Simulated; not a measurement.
# Cd6P4, a composed functional: a self-consistent calculation at fixed positions

Program: an electronic-structure code (development build), plane waves with its own PAW datasets. The cell is strained, with displaced atoms. It was generated, and needn't be a real material.

## Input

Lengths are in Å, energies in eV and positions fractional. Keys for the starting density, mixing and convergence are left out.

```yaml
crystal:
  lattice:
    - [6.210332, -0.007539, 0.020992]
    - [-0.007539, 6.192486, 0.004854]
    - [0.020992, 0.004854, 6.205491]
  atoms:
    - { symbol: Cd, position: [0.004519, 0.506301, 0.502608] }
    - { symbol: Cd, position: [0.003462, 0.496087, 0.005782] }
    - { symbol: Cd, position: [0.493609, 0.998804, 0.499596] }
    - { symbol: Cd, position: [0.996541, 0.003981, 0.509046] }
    - { symbol: Cd, position: [0.508903, 0.99874, 0.994876] }
    - { symbol: Cd, position: [0.489357, 0.503065, 0.004257] }
    - { symbol: P, position: [0.26388, 0.24589, 0.247216] }
    - { symbol: P, position: [0.254968, 0.743865, 0.749021] }
    - { symbol: P, position: [0.752797, 0.762605, 0.252992] }
    - { symbol: P, position: [0.747802, 0.254168, 0.754748] }
kpoints:
  mp_grid: { grid: [2, 2, 2], shift: [0, 0, 0] }
magnetization:
  spin_polarized: false
scf:
  occupations: { method: fermi_dirac }
hamiltonian:
  pseudopotentials: { kind: paw }
  xc:
    exchange: pbe
    correlation: pbe
    exx: { coeff: 0.495, omega: 0.326 }
basis:
  ecutwfc: 420
```

## Result

The hybrid ran on the mesh above. Its free energy and density were then corrected to a 3×3×3 mesh, by adding the change that a PBE run showed between the two meshes.

- Free energy: -52595.8133 eV per cell, -5259.5813 eV per atom (its zero depends on the PAW datasets)
- Valence electrons: 140
- k-points at the start of the run: 8
- Spin: not polarised

Electrons near each atom are the smooth valence density's integral over a sphere (radii in Å: Cd 1.40, P 1.39). The spheres may overlap, only waves up to 11 Å⁻¹ are summed, and the values aren't ionic charges.

| Atom | Electrons |
|---|---|
| Cd 1 | 18.66 |
| Cd 2 | 18.67 |
| Cd 3 | 18.71 |
| Cd 4 | 18.67 |
| Cd 5 | 18.71 |
| Cd 6 | 18.71 |
| P 7 | 4.54 |
| P 8 | 4.55 |
| P 9 | 4.52 |
| P 10 | 4.53 |

Long-wave Fourier components of the smooth valence density, as its integral over the cell times exp(-iG·r), in electrons:

| h k l | d, Å | Re | Im |
|---|---|---|---|
| 1 0 0 | 6.210 | -0.41 | -1.39 |
| 0 0 1 | 6.205 | 0.10 | 0.70 |
| 0 1 0 | 6.192 | 0.19 | 0.42 |
| 1 0 1 | 4.404 | -32.2 | 0.85 |
| 1 -1 0 | 4.390 | -32.2 | 3.16 |
| 0 1 1 | 4.387 | -32.2 | 1.03 |
| 0 1 -1 | 4.380 | -32.1 | -2.17 |
| 1 1 0 | 4.380 | -32.1 | 2.29 |
| 1 0 -1 | 4.375 | -32.0 | -0.44 |
| 1 -1 1 | 3.590 | -0.25 | -7.02 |
| 1 1 1 | 3.588 | 0.45 | 11.6 |
| 1 -1 -1 | 3.578 | 0.18 | 12.7 |
| 1 1 -1 | 3.568 | -0.34 | -9.27 |
| 2 0 0 | 3.105 | 74.5 | 1.11 |

This state isn't known to be the ground state.
